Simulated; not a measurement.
# AsRbF6, r2SCAN: a self-consistent calculation at fixed positions

Program: an electronic-structure code (development build), plane waves with its own PAW datasets. The cell is a known structure type with other elements put in, at an estimated volume, with no exact symmetry. It was generated, and needn't be a real material.

## Input

Lengths are in Å, energies in eV and positions fractional. Keys for the starting density, mixing and convergence are left out.

```yaml
crystal:
  lattice:
    - [3.66479079, 2.12193359, 2.51915909]
    - [-3.6278897, 2.08395577, 2.49720098]
    - [-0.01443891, -4.2115315, 2.51294827]
  atoms:
    - { symbol: As, position: [0.987652, 0.993756, 0.016728] }
    - { symbol: Rb, position: [0.496707, 0.503355, 0.466543] }
    - { symbol: F, position: [0.724477, 0.772658, 0.108227] }
    - { symbol: F, position: [0.131472, 0.731517, 0.795233] }
    - { symbol: F, position: [0.823212, 0.116958, 0.72757] }
    - { symbol: F, position: [0.309537, 0.235133, 0.901666] }
    - { symbol: F, position: [0.909459, 0.275647, 0.20324] }
    - { symbol: F, position: [0.214537, 0.900745, 0.297316] }
kpoints:
  mp_grid: { grid: [4, 4, 4], shift: [0.5, 0.0, 0.5] }
magnetization:
  spin_polarized: false
scf:
  occupations: { method: fermi_dirac }
  lower_state_search: "off"
hamiltonian:
  pseudopotentials: { kind: paw }
  xc: r2scan
basis:
  ecutwfc: 500
```

## Result

- Free energy: -13003.6509 eV per cell, -1625.4564 eV per atom (its zero depends on the PAW datasets)
- Energy extrapolated to zero smearing: -13003.6509 eV per cell
- Valence electrons: 66
- k-points at the start of the run: 32
- Spin: not polarised

Electrons near each atom are the smooth valence density's integral over a sphere (radii in Å: As 1.40, Rb 1.40, F 0.96). The spheres may overlap, only waves up to 11 Å⁻¹ are summed, and the values aren't ionic charges.

| Atom | Electrons |
|---|---|
| As 1 | 16.57 |
| Rb 2 | 7.48 |
| F 3 | 6.79 |
| F 4 | 6.72 |
| F 5 | 6.77 |
| F 6 | 6.68 |
| F 7 | 6.83 |
| F 8 | 6.75 |

Long-wave Fourier components of the smooth valence density, as its integral over the cell times exp(-iG·r), in electrons:

| h k l | d, Å | Re | Im |
|---|---|---|---|
| 1 0 0 | 4.862 | 16.3 | -0.78 |
| 0 0 1 | 4.842 | 16.9 | -2.57 |
| 0 1 0 | 4.812 | 15.4 | -0.03 |
| 1 0 -1 | 3.662 | 11.6 | 1.81 |
| 1 -1 0 | 3.646 | 14.2 | 0.82 |
| 0 1 -1 | 3.629 | 11.0 | -0.26 |
| 1 0 1 | 3.238 | 17.1 | 1.17 |
| 1 1 0 | 3.231 | 18.9 | 0.10 |
| 0 1 1 | 3.231 | 16.2 | -0.77 |
| 1 -1 -1 | 2.918 | 12.4 | 2.93 |
| 1 1 -1 | 2.910 | 11.5 | 1.81 |
| 1 -1 1 | 2.907 | 11.4 | -1.99 |
| 1 1 1 | 2.510 | -15.9 | 3.44 |
| 2 0 0 | 2.431 | -2.27 | 4.49 |

This state isn't known to be the ground state.
